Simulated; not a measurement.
# Rh3Si2Er, r2SCAN: a self-consistent calculation at fixed positions

Program: an electronic-structure code (development build), plane waves with its own PAW datasets. The cell is a known structure type with other elements put in, at an estimated volume. It was generated, and needn't be a real material.

## Input

Lengths are in Å, energies in eV and positions fractional. Keys for the starting density, mixing and convergence are left out.

```yaml
crystal:
  lattice:
    - [5.689522, 0.0, 0.0]
    - [2.844761, -4.929853, 0.0]
    - [0.051625, 0.0, -3.293955]
  atoms:
    - { symbol: Rh, position: [0.5, 0.5, 0.5] }
    - { symbol: Rh, position: [0.0, 0.5, 0.5] }
    - { symbol: Si, position: [0.336, 0.328, 0.0] }
    - { symbol: Si, position: [0.664, 0.672, 0.0] }
    - { symbol: Er, position: [0.0, 0.0, 0.0] }
    - { symbol: Rh, position: [0.5, 0.0, 0.5] }
kpoints:
  mp_grid: { grid: [4, 4, 6], shift: [0.0, 0.5, 0.0] }
magnetization:
  spin_polarized: false
scf:
  occupations: { method: gaussian, width: 0.0323 }
  lower_state_search: standard
hamiltonian:
  pseudopotentials: { kind: paw }
  xc: r2scan
basis:
  ecutwfc: 500
```

## Result

- Free energy: -32625.9137 eV per cell, -5437.6523 eV per atom (its zero depends on the PAW datasets)
- Energy extrapolated to zero smearing: -32625.9023 eV per cell
- Valence electrons: 81
- k-points at the start of the run: 32
- Spin: not polarised

Electrons near each atom are the smooth valence density's integral over a sphere (radii in Å: Rh 1.40, Si 1.40, Er 1.40). The spheres may overlap, only waves up to 11 Å⁻¹ are summed, and the values aren't ionic charges.

| Atom | Electrons |
|---|---|
| Rh 1 | 16.74 |
| Rh 2 | 16.74 |
| Si 3 | 4.33 |
| Si 4 | 4.33 |
| Er 5 | 19.93 |
| Rh 6 | 16.81 |

Long-wave Fourier components of the smooth valence density, as the integral over the cell of the density times exp(-iG·r), in electrons:

| h k l | d, Å | Re | Im |
|---|---|---|---|
| 0 1 0 | 4.930 | 1.79 | 0.00 |
| 1 0 0 | 4.928 | 1.57 | 0.00 |
| 1 1 0 | 4.928 | 1.57 | 0.00 |
| 0 0 1 | 3.294 | -16.5 | 0.00 |
| 1 2 0 | 2.846 | 5.42 | 0.00 |
| 1 -1 0 | 2.846 | 5.42 | 0.00 |
| 2 1 0 | 2.844 | 5.43 | 0.00 |
| 1 0 1 | 2.756 | 22.8 | 0.00 |
| 1 1 1 | 2.756 | 22.8 | 0.00 |
| 0 1 1 | 2.739 | 22.8 | 0.00 |
| 0 1 -1 | 2.739 | 22.8 | 0.00 |
| 1 0 -1 | 2.721 | 22.6 | 0.00 |
| 1 1 -1 | 2.721 | 22.6 | 0.00 |
| 0 2 0 | 2.465 | 38.5 | 0.00 |

This state isn't known to be the ground state. Spin polarisation was switched off, and a magnetic state may lie much lower.
